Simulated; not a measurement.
# O8Zr4, a composed functional: a self-consistent calculation at fixed positions

Program: an electronic-structure code (development build), plane waves with its own PAW datasets. The cell matches entry 1528984 of the Crystallography Open Database, at 0.976 times its volume per atom.

## Input

Lengths are in Å, energies in eV and positions fractional. Keys for the starting density, mixing and convergence are left out.

```yaml
crystal:
  lattice:
    - [5.10491806, 0.0, 0.0]
    - [0.0, 5.16642071, 0.0]
    - [-0.84748663, 0.0, 5.20430435]
  atoms:
    - { symbol: O, position: [0.07, 0.3317, 0.3447] }
    - { symbol: O, position: [0.93, 0.8317, 0.1553] }
    - { symbol: O, position: [0.93, 0.6683, 0.6553] }
    - { symbol: O, position: [0.07, 0.1683, 0.8447] }
    - { symbol: O, position: [0.4496, 0.7569, 0.4792] }
    - { symbol: O, position: [0.5504, 0.2569, 0.0208] }
    - { symbol: O, position: [0.5504, 0.2431, 0.5208] }
    - { symbol: O, position: [0.4496, 0.7431, 0.9792] }
    - { symbol: Zr, position: [0.2754, 0.0395, 0.2083] }
    - { symbol: Zr, position: [0.7246, 0.5395, 0.2917] }
    - { symbol: Zr, position: [0.7246, 0.9605, 0.7917] }
    - { symbol: Zr, position: [0.2754, 0.4605, 0.7083] }
kpoints:
  mp_grid: { grid: [4, 4, 4], shift: [0.5, 0.0, 0.0] }
magnetization:
  spin_polarized: false
scf:
  occupations: { method: fermi_dirac }
  lower_state_search: "off"
hamiltonian:
  pseudopotentials: { kind: paw }
  xc: { exchange: { slater: 0.53, pbe: 0.47 }, correlation: pbe }
basis:
  ecutwfc: 420
```

## Result

- Free energy: -20891.5396 eV per cell, -1740.9616 eV per atom (its zero depends on the PAW datasets)
- Energy extrapolated to zero smearing: -20891.5396 eV per cell
- Valence electrons: 96
- k-points at the start of the run: 24
- Spin: not polarised

Electrons near each atom are the smooth valence density's integral over a sphere (radii in Å: O 0.95, Zr 1.40). The spheres may overlap, only waves up to 11 Å⁻¹ are summed, and the values aren't ionic charges.

| Atom | Electrons |
|---|---|
| O 1 | 5.78 |
| O 2 | 5.78 |
| O 3 | 5.78 |
| O 4 | 5.78 |
| O 5 | 5.76 |
| O 6 | 5.76 |
| O 7 | 5.76 |
| O 8 | 5.76 |
| Zr 9 | 10.46 |
| Zr 10 | 10.46 |
| Zr 11 | 10.46 |
| Zr 12 | 10.46 |

Long-wave Fourier components of the smooth valence density, as its integral over the cell times exp(-iG·r), in electrons:

| h k l | d, Å | Re | Im |
|---|---|---|---|
| 1 0 0 | 5.038 | -6.50 | 0.00 |
| 0 1 1 | 3.667 | 11.9 | 0.00 |
| 0 1 -1 | 3.667 | 11.9 | 0.00 |
| 1 1 0 | 3.607 | -8.00 | 0.00 |
| 1 -1 0 | 3.607 | 8.00 | 0.00 |
| 1 1 -1 | 3.139 | 23.9 | 0.00 |
| 1 -1 -1 | 3.139 | 23.9 | 0.00 |
| 1 1 1 | 2.817 | -13.0 | 0.00 |
| 1 -1 1 | 2.817 | -13.0 | 0.00 |
| 0 0 2 | 2.602 | -7.45 | 0.00 |
| 0 2 0 | 2.583 | -7.47 | 0.00 |
| 2 0 0 | 2.519 | 5.02 | 0.00 |
| 1 0 -2 | 2.480 | -15.4 | 0.00 |
| 0 1 2 | 2.324 | 6.00 | 0.00 |

This state isn't known to be the ground state.
